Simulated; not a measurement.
# O3PbTi, B3LYP: a self-consistent calculation at fixed positions

Program: an electronic-structure code (development build), plane waves with its own PAW datasets. The cell is strained, with displaced atoms. It was generated, and needn't be a real material.

## Input

Lengths are in Å, energies in eV and positions fractional. Keys for the starting density, mixing and convergence are left out.

```yaml
crystal:
  lattice:
    - [3.89635673, -0.00046959, 0.00176462]
    - [-0.00046959, 3.89571804, 0.00037253]
    - [0.00186899, 0.00039457, 4.12584538]
  atoms:
    - { symbol: O, position: [0.5023616, 0.00522988, 0.62289973] }
    - { symbol: O, position: [0.00259595, 0.48450143, 0.61359758] }
    - { symbol: O, position: [0.49210506, 0.51212316, 0.15249709] }
    - { symbol: Pb, position: [0.00303247, 0.98443621, 0.00986798] }
    - { symbol: Ti, position: [0.5137782, 0.50086104, 0.52143966], spin: 1.0 }
kpoints:
  mp_grid: { grid: [3, 3, 3], shift: [0, 0, 0] }
magnetization:
  spin_polarized: true
scf:
  occupations: { method: fermi_dirac, width: 0.0849 }
hamiltonian:
  pseudopotentials: { kind: paw }
  xc: b3lyp
basis:
  ecutwfc: 420
```

## Result

The hybrid ran on the mesh above. Its free energy and density were then corrected to a 5×5×4 mesh, by adding the change that a BLYP run showed between the two meshes.

- Free energy: -16138.4076 eV per cell, -3227.6815 eV per atom (its zero depends on the PAW datasets)
- Valence electrons: 44
- k-points at the start of the run: 14
- Spin: collinear, with every site's spin moment under 0.01 μB

Electrons near each atom are the smooth valence density's integral over a sphere (radii in Å: O 0.95, Pb 1.40, Ti 1.40). The spheres may overlap, only waves up to 11 Å⁻¹ are summed, and the values aren't ionic charges.

| Atom | Electrons |
|---|---|
| O 1 | 5.76 |
| O 2 | 5.76 |
| O 3 | 6.00 |
| Pb 4 | 11.82 |
| Ti 5 | 13.00 |

Long-wave Fourier components of the smooth valence density, as the integral over the cell of the density times exp(-iG·r), in electrons:

| h k l | d, Å | Re | Im |
|---|---|---|---|
| 0 0 1 | 4.126 | -3.90 | 3.39 |
| 1 0 0 | 3.896 | -4.31 | 0.30 |
| 0 1 0 | 3.896 | -4.35 | 0.66 |
| 1 0 1 | 2.834 | 10.8 | 1.16 |
| 0 1 1 | 2.833 | 12.2 | 3.64 |
| 0 1 -1 | 2.832 | 10.7 | -1.13 |
| 1 0 -1 | 2.832 | 11.4 | -2.83 |
| 1 -1 0 | 2.755 | 9.12 | -0.39 |
| 1 1 0 | 2.755 | 9.16 | -0.34 |
| 1 -1 1 | 2.292 | 7.33 | -7.68 |
| 1 1 1 | 2.292 | 7.29 | -6.55 |
| 1 -1 -1 | 2.291 | 6.96 | 7.33 |
| 1 1 -1 | 2.290 | 7.09 | 8.51 |
| 0 0 2 | 2.063 | 8.66 | -11.3 |

This state isn't known to be the ground state. A hybrid can settle in a wrong state on a partly filled d or f shell, so these values are doubtful.
